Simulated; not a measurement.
# ZnWO6La2, PBE: a self-consistent calculation at fixed positions

Program: an electronic-structure code (development build), plane waves with its own PAW datasets. The cell is a known structure type with other elements put in, then strained and with its atoms displaced. It was generated, and needn't be a real material.

## Input

Lengths are in Å, energies in eV and positions fractional. Keys for the starting density, mixing and convergence are left out.

```yaml
crystal:
  lattice:
    - [-0.004901, 4.045477, 4.045649]
    - [4.041685, -0.003223, 4.043971]
    - [4.027703, 4.029817, 0.010759]
  atoms:
    - { symbol: Zn, position: [0.520704, 0.55861, 0.455134] }
    - { symbol: W, position: [0.015982, 0.948222, 0.018941] }
    - { symbol: O, position: [0.729453, 0.220611, 0.282883] }
    - { symbol: O, position: [0.294948, 0.72704, 0.248662] }
    - { symbol: O, position: [0.240386, 0.72886, 0.727835] }
    - { symbol: O, position: [0.711211, 0.279341, 0.723006] }
    - { symbol: O, position: [0.335159, 0.195142, 0.714019] }
    - { symbol: O, position: [0.775969, 0.670284, 0.217883] }
    - { symbol: La, position: [0.23993, 0.301415, 0.203856] }
    - { symbol: La, position: [0.727353, 0.720493, 0.809654] }
kpoints:
  mp_grid: { grid: [4, 4, 4], shift: [0.0, 0.0, 0.0] }
magnetization:
  spin_polarized: false
scf:
  occupations: { method: fermi_dirac, width: 0.0118 }
  lower_state_search: "off"
hamiltonian:
  pseudopotentials: { kind: paw }
  xc: pbe
basis:
  ecutwfc: 420
```

## Result

- Free energy: -29611.5093 eV per cell, -2961.1509 eV per atom (its zero depends on the PAW datasets)
- Energy extrapolated to zero smearing: -29611.5080 eV per cell
- Valence electrons: 84
- k-points at the start of the run: 36
- Spin: not polarised

Electrons near each atom are the smooth valence density's integral over a sphere (radii in Å: Zn 1.40, W 1.40, O 0.95, La 1.40). The spheres may overlap, only waves up to 11 Å⁻¹ are summed, and the values aren't ionic charges.

| Atom | Electrons |
|---|---|
| Zn 1 | 13.98 |
| W 2 | 12.39 |
| O 3 | 5.59 |
| O 4 | 5.76 |
| O 5 | 5.72 |
| O 6 | 5.61 |
| O 7 | 5.55 |
| O 8 | 5.97 |
| La 9 | 8.16 |
| La 10 | 8.19 |

Long-wave Fourier components of the smooth valence density, as its integral over the cell times exp(-iG·r), in electrons:

| h k l | d, Å | Re | Im |
|---|---|---|---|
| 1 0 0 | 4.672 | -5.32 | 0.93 |
| 0 1 0 | 4.669 | -5.38 | 6.73 |
| 1 1 1 | 4.664 | -5.78 | 2.12 |
| 0 0 1 | 4.648 | 2.25 | -4.13 |
| 1 1 0 | 4.039 | 16.5 | -1.38 |
| 1 0 1 | 4.039 | 17.8 | -2.78 |
| 0 1 1 | 4.037 | 15.4 | 8.14 |
| 1 -1 0 | 2.862 | 10.7 | -5.14 |
| 2 1 1 | 2.861 | 14.4 | 0.88 |
| 1 2 1 | 2.859 | 14.6 | -10.7 |
| 1 0 -1 | 2.852 | 14.0 | 0.44 |
| 0 1 -1 | 2.852 | 10.1 | -1.48 |
| 1 1 2 | 2.849 | 12.8 | 1.46 |
| 2 0 1 | 2.440 | -0.75 | -0.56 |

This state isn't known to be the ground state.
